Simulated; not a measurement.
# As8, r2SCAN: a self-consistent calculation at fixed positions

Program: an electronic-structure code (development build), plane waves with its own PAW datasets. The cell is a slab in vacuum. It was generated, and needn't be a real material.

## Input

Lengths are in Å, energies in eV and positions fractional. Keys for the starting density, mixing and convergence are left out.

```yaml
crystal:
  lattice:
    - [4.799638, 0.0, 0.0]
    - [0.030512, -3.633024, 0.0]
    - [0.0, 0.0, 26.30514397]
  atoms:
    - { symbol: As, position: [0.913555, 0.993864, 0.32313072] }
    - { symbol: As, position: [0.913193, 0.497839, 0.54136596] }
    - { symbol: As, position: [0.587119, 0.491127, 0.32479423] }
    - { symbol: As, position: [0.594078, 0.978474, 0.5424316] }
    - { symbol: As, position: [0.099059, 0.480739, 0.45728488] }
    - { symbol: As, position: [0.093379, 0.959389, 0.67686928] }
    - { symbol: As, position: [0.406233, 0.997338, 0.45758419] }
    - { symbol: As, position: [0.416995, 0.463251, 0.67651583] }
kpoints:
  mp_grid: { grid: [4, 5, 1], shift: [0.0, 0.5, 0.0] }
magnetization:
  spin_polarized: false
scf:
  occupations: { method: fermi_dirac }
  lower_state_search: "off"
hamiltonian:
  pseudopotentials: { kind: paw }
  xc: r2scan
efield:
  axis: 3
  dipole_correction: true
  amplitude: 0.192
basis:
  ecutwfc: 500
```

## Result

- Free energy: -38914.3368 eV per cell, -4864.2921 eV per atom (its zero depends on the PAW datasets)
- Energy extrapolated to zero smearing: -38914.2938 eV per cell
- Valence electrons: 120
- k-points at the start of the run: 11
- Spin: not polarised

Electrons near each atom are the smooth valence density's integral over a sphere (radii in Å: As 1.40). The spheres may overlap, only waves up to 11 Å⁻¹ are summed, and the values aren't ionic charges.

| Atom | Electrons |
|---|---|
| As 1 | 13.92 |
| As 2 | 14.22 |
| As 3 | 13.92 |
| As 4 | 14.20 |
| As 5 | 14.26 |
| As 6 | 13.93 |
| As 7 | 14.25 |
| As 8 | 13.93 |

Long-wave Fourier components of the smooth valence density, as its integral over the cell times exp(-iG·r), in electrons:

| h k l | d, Å | Re | Im |
|---|---|---|---|
| 0 0 1 | 26.305 | -84.1 | -0.10 |
| 0 0 2 | 13.153 | 15.2 | 0.36 |
| 0 0 3 | 8.768 | 16.1 | -0.56 |
| 0 0 4 | 6.576 | 11.4 | 0.34 |
| 0 0 5 | 5.261 | -50.2 | 0.23 |
| 1 0 0 | 4.800 | -0.33 | -0.94 |
| 1 0 1 | 4.721 | 16.3 | 0.37 |
| 1 0 -1 | 4.721 | -15.9 | 1.15 |
| 1 0 2 | 4.509 | -6.67 | -0.28 |
| 1 0 -2 | 4.509 | 6.96 | -0.55 |
| 0 0 6 | 4.384 | 44.1 | -0.56 |
| 1 0 3 | 4.210 | -23.9 | 0.78 |
| 1 0 -3 | 4.210 | 22.7 | -0.25 |
| 1 0 4 | 3.877 | 46.0 | -1.08 |

This state isn't known to be the ground state.
